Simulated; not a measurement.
# PdMg, HSE06: a self-consistent calculation at fixed positions

Program: an electronic-structure code (development build), plane waves with its own PAW datasets. The cell is strained, with displaced atoms. It was generated, and needn't be a real material.

## Input

Lengths are in Å, energies in eV and positions fractional. Keys for the starting density, mixing and convergence are left out.

```yaml
crystal:
  lattice:
    - [3.192827, 0.028545, 0.003125]
    - [0.028545, 3.158408, -0.031119]
    - [0.003125, -0.031119, 3.236106]
  atoms:
    - { symbol: Pd, position: [0.537433, 0.50447, 0.481831], spin: 1.0 }
    - { symbol: Mg, position: [0.0339, 0.960842, 0.018295] }
kpoints:
  mp_grid: { grid: [3, 3, 3], shift: [0, 0, 0] }
magnetization:
  spin_polarized: true
scf:
  occupations: { method: fermi_dirac }
hamiltonian:
  pseudopotentials: { kind: paw }
  xc: hse06
basis:
  ecutwfc: 420
```

## Result

The hybrid ran on the mesh above. Its free energy and density were then corrected to a 6×6×6 mesh, by adding the change that a PBE run showed between the two meshes.

- Free energy: -8901.0852 eV per cell, -4450.5426 eV per atom (its zero depends on the PAW datasets)
- Valence electrons: 28
- k-points at the start of the run: 14
- Spin: collinear, with every site's spin moment under 0.01 μB

Electrons near each atom are the smooth valence density's integral over a sphere (radii in Å: Pd 1.40, Mg 1.40). The spheres may overlap, only waves up to 11 Å⁻¹ are summed, and the values aren't ionic charges.

| Atom | Electrons |
|---|---|
| Pd 1 | 17.33 |
| Mg 2 | 9.16 |

Long-wave Fourier components of the smooth valence density, as its integral over the cell times exp(-iG·r), in electrons:

| h k l | d, Å | Re | Im |
|---|---|---|---|
| 0 0 1 | 3.236 | -5.00 | -2.28 |
| 1 0 0 | 3.192 | -4.80 | 1.32 |
| 0 1 0 | 3.158 | -5.12 | 2.14 |
| 0 1 -1 | 2.282 | 14.6 | 0.93 |
| 1 0 1 | 2.275 | 14.6 | -3.05 |
| 1 0 -1 | 2.270 | 14.4 | -3.62 |
| 1 1 0 | 2.265 | 14.7 | -2.09 |
| 0 1 1 | 2.238 | 14.7 | 1.55 |
| 1 -1 0 | 2.225 | 13.9 | -4.47 |
| 1 1 -1 | 1.867 | -0.71 | 3.26 |
| 1 -1 1 | 1.847 | -1.88 | -2.36 |
| 1 1 1 | 1.845 | -0.98 | 0.52 |
| 1 -1 -1 | 1.820 | -0.92 | 0.18 |
| 0 0 2 | 1.618 | 9.70 | 0.02 |

This state isn't known to be the ground state.
